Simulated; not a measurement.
# Cu2F4, r2SCAN +U: a self-consistent calculation at fixed positions

Program: an electronic-structure code (development build), plane waves with its own PAW datasets. The cell is a known structure type with other elements put in, at an estimated volume. It was generated, and needn't be a real material.

## Input

Lengths are in Å, energies in eV and positions fractional. Keys for the starting density, mixing and convergence are left out.

```yaml
crystal:
  lattice:
    - [4.77668051, 0.0, 0.0]
    - [0.0, 4.77668051, 0.0]
    - [0.0, 0.0, 3.13995894]
  atoms:
    - { symbol: Cu, position: [0.0, 0.0, 0.0], spin: 1.0 }
    - { symbol: Cu, position: [0.5, 0.5, 0.5], spin: -1.0 }
    - { symbol: F, position: [0.304, 0.304, 0.0] }
    - { symbol: F, position: [0.696, 0.696, 0.0] }
    - { symbol: F, position: [0.804, 0.196, 0.5] }
    - { symbol: F, position: [0.196, 0.804, 0.5] }
kpoints:
  mp_grid: { grid: [4, 4, 6], shift: [0.0, 0.0, 0.5] }
magnetization:
  spin_polarized: true
scf:
  occupations: { method: fermi_dirac, width: 0.0122 }
hamiltonian:
  pseudopotentials: { kind: paw }
  xc: r2scan
  hubbard:
    projectors: all-electron-ortho-atomic
    sites: [{ species: Cu, l: d, u_eff: 6.43 }]
basis:
  ecutwfc: 500
```

## Result

- Free energy: -16499.0566 eV per cell, -2749.8428 eV per atom (its zero depends on the PAW datasets)
- Energy extrapolated to zero smearing: -16499.0566 eV per cell
- Valence electrons: 66
- k-points at the start of the run: 21
- Spin: collinear
- Total spin moment of the cell: about 0.0 μB

Electrons near each atom are the smooth valence density's integral over a sphere (radii in Å: Cu 1.40, F 0.96). The spheres may overlap, only waves up to 11 Å⁻¹ are summed, and the values aren't ionic charges. The spin moments are the program's own, from other spheres that don't overlap.

| Atom | Electrons | Spin moment, μB |
|---|---|---|
| Cu 1 | 18.40 | 0.88 |
| Cu 2 | 18.40 | -0.88 |
| F 3 | 6.77 | 0.02 |
| F 4 | 6.77 | 0.02 |
| F 5 | 6.77 | -0.02 |
| F 6 | 6.77 | -0.02 |

Long-wave Fourier components of the smooth valence density, as its integral over the cell times exp(-iG·r), in electrons:

| h k l | d, Å | Re | Im |
|---|---|---|---|
| 1 1 0 | 3.378 | 32.5 | 0.00 |
| 1 -1 0 | 3.378 | 32.5 | 0.00 |
| 0 1 1 | 2.624 | 20.1 | 0.00 |
| 0 1 -1 | 2.624 | 20.1 | 0.00 |
| 1 0 1 | 2.624 | 20.1 | 0.00 |
| 1 0 -1 | 2.624 | 20.1 | 0.00 |
| 0 2 0 | 2.388 | 10.9 | 0.00 |
| 2 0 0 | 2.388 | 10.9 | 0.00 |
| 1 1 1 | 2.300 | -16.2 | 0.00 |
| 1 1 -1 | 2.300 | -16.2 | 0.00 |
| 1 -1 1 | 2.300 | 16.2 | 0.00 |
| 1 -1 -1 | 2.300 | 16.2 | 0.00 |
| 1 2 0 | 2.136 | 10.3 | 0.00 |
| 1 -2 0 | 2.136 | -10.3 | 0.00 |

This state isn't known to be the ground state.
